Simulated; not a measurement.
# GdAu, PBE: a self-consistent calculation at fixed positions

Program: an electronic-structure code (development build), plane waves with its own PAW datasets. The cell is a known structure type with other elements put in, then strained and with its atoms displaced. It was generated, and needn't be a real material.

## Input

Lengths are in Å, energies in eV and positions fractional. Keys for the starting density, mixing and convergence are left out.

```yaml
crystal:
  lattice:
    - [3.327985, 0.114375, -0.053594]
    - [0.114375, 3.745948, 0.004423]
    - [-0.053594, 0.004423, 3.64592]
  atoms:
    - { symbol: Gd, position: [0.502295, 0.479613, 0.497432] }
    - { symbol: Au, position: [0.007008, 0.007428, 0.026312] }
kpoints:
  mp_grid: { grid: [5, 5, 5], shift: [0.0, 0.0, 0.0] }
magnetization:
  spin_polarized: false
scf:
  occupations: { method: fermi_dirac, width: 0.0107 }
  lower_state_search: "off"
hamiltonian:
  pseudopotentials: { kind: paw }
  xc: pbe
basis:
  ecutwfc: 420
```

## Result

- Free energy: -22475.7135 eV per cell, -11237.8567 eV per atom (its zero depends on the PAW datasets)
- Energy extrapolated to zero smearing: -22475.7111 eV per cell
- Valence electrons: 37
- k-points at the start of the run: 63
- Spin: not polarised

Electrons near each atom are the smooth valence density's integral over a sphere (radii in Å: Gd 1.40, Au 1.40). The spheres may overlap, only waves up to 11 Å⁻¹ are summed, and the values aren't ionic charges.

| Atom | Electrons |
|---|---|
| Gd 1 | 15.92 |
| Au 2 | 17.92 |

Long-wave Fourier components of the smooth valence density, as the integral over the cell of the density times exp(-iG·r), in electrons:

| h k l | d, Å | Re | Im |
|---|---|---|---|
| 0 1 0 | 3.740 | 1.52 | -2.24 |
| 0 0 1 | 3.645 | 1.23 | -2.45 |
| 1 0 0 | 3.322 | 1.35 | -0.40 |
| 0 1 1 | 2.615 | 19.1 | -0.82 |
| 0 1 -1 | 2.605 | 19.2 | 2.23 |
| 1 1 0 | 2.568 | 19.0 | 0.12 |
| 1 0 -1 | 2.494 | 18.4 | 0.90 |
| 1 0 1 | 2.418 | 17.6 | -1.92 |
| 1 -1 0 | 2.407 | 17.6 | -1.17 |
| 1 1 -1 | 2.120 | 0.39 | -0.14 |
| 1 1 1 | 2.078 | 0.15 | -2.80 |
| 1 -1 -1 | 2.032 | 0.29 | 2.27 |
| 1 -1 1 | 1.986 | 0.23 | -0.28 |
| 0 2 0 | 1.870 | 11.9 | 0.90 |

A later search on this cell and these settings reached a state 1.4 meV per atom lower, so the state above isn't the ground state. Spin polarisation was switched off, and a magnetic state may lie much lower.
